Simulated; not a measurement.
# Ca4Si6Ag2, a composed functional: a self-consistent calculation at fixed positions

Program: an electronic-structure code (development build), plane waves with its own PAW datasets. The cell matches entry 1509769 of the Crystallography Open Database, at 1.017 times its volume per atom.

## Input

Lengths are in Å, energies in eV and positions fractional. Keys for the starting density, mixing and convergence are left out.

```yaml
crystal:
  lattice:
    - [-4.18104, 7.236241, 0.0]
    - [4.18104, 0.0, 4.347477]
    - [4.18104, 7.236241, 0.0]
  atoms:
    - { symbol: Ca, position: [0.24885, 0.4977, 0.75115] }
    - { symbol: Ca, position: [0.75115, 0.5023, 0.24885] }
    - { symbol: Ca, position: [0.25, 0.5, 0.25] }
    - { symbol: Ca, position: [0.75, 0.5, 0.75] }
    - { symbol: Si, position: [0.83667, 0.0, 0.32473] }
    - { symbol: Si, position: [0.16333, 0.0, 0.67527] }
    - { symbol: Si, position: [0.67527, 0.0, 0.16333] }
    - { symbol: Si, position: [0.32473, 0.0, 0.83667] }
    - { symbol: Si, position: [0.1618, 0.0, 0.1618] }
    - { symbol: Si, position: [0.8382, 0.0, 0.8382] }
    - { symbol: Ag, position: [0.66668, 0.0, 0.66668] }
    - { symbol: Ag, position: [0.33332, 0.0, 0.33332] }
kpoints:
  mp_grid: { grid: [3, 4, 3], shift: [0.5, 0.5, 0.5] }
magnetization:
  spin_polarized: false
scf:
  occupations: { method: fermi_dirac, width: 0.0375 }
  lower_state_search: "off"
hamiltonian:
  pseudopotentials: { kind: paw }
  xc: { exchange: r2scan, correlation: pbe }
basis:
  ecutwfc: 500
```

## Result

- Free energy: -26334.9338 eV per cell, -2194.5778 eV per atom (its zero depends on the PAW datasets)
- Energy extrapolated to zero smearing: -26334.9297 eV per cell
- Valence electrons: 102
- k-points at the start of the run: 12
- Spin: not polarised

Electrons near each atom are the smooth valence density's integral over a sphere (radii in Å: Ca 1.40, Si 1.40, Ag 1.40). The spheres may overlap, only waves up to 11 Å⁻¹ are summed, and the values aren't ionic charges.

| Atom | Electrons |
|---|---|
| Ca 1 | 8.39 |
| Ca 2 | 8.39 |
| Ca 3 | 8.36 |
| Ca 4 | 8.36 |
| Si 5 | 3.49 |
| Si 6 | 3.49 |
| Si 7 | 3.49 |
| Si 8 | 3.49 |
| Si 9 | 3.49 |
| Si 10 | 3.49 |
| Ag 11 | 18.30 |
| Ag 12 | 18.30 |

Long-wave Fourier components of the smooth valence density, as its integral over the cell times exp(-iG·r), in electrons:

| h k l | d, Å | Re | Im |
|---|---|---|---|
| 1 0 1 | 7.236 | -13.6 | 0.00 |
| 0 0 1 | 5.564 | -13.2 | 0.00 |
| 0 1 1 | 5.564 | -13.2 | 0.00 |
| 1 0 0 | 5.564 | -13.2 | 0.00 |
| 1 -1 0 | 5.564 | -13.2 | 0.00 |
| 0 1 0 | 4.348 | 15.5 | 0.00 |
| 1 -1 -1 | 4.181 | 26.2 | 0.00 |
| 1 0 2 | 3.766 | 25.5 | 0.00 |
| 1 1 2 | 3.766 | 25.5 | 0.00 |
| 2 0 1 | 3.766 | 25.5 | 0.00 |
| 2 -1 1 | 3.766 | 25.5 | 0.00 |
| 1 1 1 | 3.727 | -12.3 | 0.00 |
| 1 -1 1 | 3.727 | -12.3 | 0.00 |
| 0 1 2 | 3.620 | 6.16 | 0.00 |

This state isn't known to be the ground state.
